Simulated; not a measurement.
# Ti2Sn4, HSE06: a self-consistent calculation at fixed positions

Program: an electronic-structure code (development build), plane waves with its own PAW datasets. The cell is a known structure type with other elements put in, then strained and with its atoms displaced. It was generated, and needn't be a real material.

## Input

Lengths are in Å, energies in eV and positions fractional. Keys for the starting density, mixing and convergence are left out.

```yaml
crystal:
  lattice:
    - [3.8e-05, 2.774982, 4.756353]
    - [0.002494, -2.788325, 4.764163]
    - [4.912105, 2.779489, -0.002599]
  atoms:
    - { symbol: Ti, position: [0.966724, 0.987851, 0.007945], spin: 1.0 }
    - { symbol: Ti, position: [0.260398, 0.2192, 0.494077], spin: 1.0 }
    - { symbol: Sn, position: [0.653776, 0.37471, 0.606279] }
    - { symbol: Sn, position: [0.318867, 0.692168, 0.355851] }
    - { symbol: Sn, position: [0.565142, 0.916101, 0.835288] }
    - { symbol: Sn, position: [0.8618, 0.646883, 0.178268] }
kpoints:
  mp_grid: { grid: [3, 3, 2], shift: [0, 0, 0] }
magnetization:
  spin_polarized: true
scf:
  occupations: { method: fermi_dirac }
hamiltonian:
  pseudopotentials: { kind: paw }
  xc: hse06
basis:
  ecutwfc: 420
```

## Result

The hybrid ran on the mesh above. Its free energy and density were then corrected to a 4×4×4 mesh, by adding the change that a PBE run showed between the two meshes.

- Free energy: -29111.1672 eV per cell, -4851.8612 eV per atom (its zero depends on the PAW datasets)
- Valence electrons: 80
- k-points at the start of the run: 10
- Spin: collinear, with every site's spin moment under 0.01 μB

Electrons near each atom are the smooth valence density's integral over a sphere (radii in Å: Ti 1.40, Sn 1.40). The spheres may overlap, only waves up to 11 Å⁻¹ are summed, and the values aren't ionic charges.

| Atom | Electrons |
|---|---|
| Ti 1 | 10.72 |
| Ti 2 | 10.72 |
| Sn 3 | 12.41 |
| Sn 4 | 12.40 |
| Sn 5 | 12.36 |
| Sn 6 | 12.41 |

Long-wave Fourier components of the smooth valence density, as its integral over the cell times exp(-iG·r), in electrons:

| h k l | d, Å | Re | Im |
|---|---|---|---|
| 0 0 1 | 4.913 | -5.05 | -3.15 |
| 1 1 0 | 4.760 | -0.43 | -1.88 |
| 0 1 0 | 4.321 | 2.58 | 7.69 |
| 0 1 -1 | 4.318 | 2.28 | 4.51 |
| 1 0 0 | 4.312 | -4.82 | 4.02 |
| 1 0 1 | 4.310 | 5.50 | 0.73 |
| 1 1 1 | 3.420 | -3.68 | 3.37 |
| 1 1 -1 | 3.418 | -7.54 | 5.92 |
| 1 -1 1 | 2.782 | -0.03 | 2.47 |
| 0 1 1 | 2.709 | 22.9 | 19.3 |
| 0 1 -2 | 2.706 | 16.9 | -25.4 |
| 1 0 -1 | 2.706 | 17.5 | 21.9 |
| 1 0 2 | 2.704 | 21.0 | -16.5 |
| 1 2 0 | 2.658 | -5.91 | 0.77 |

This state isn't known to be the ground state.
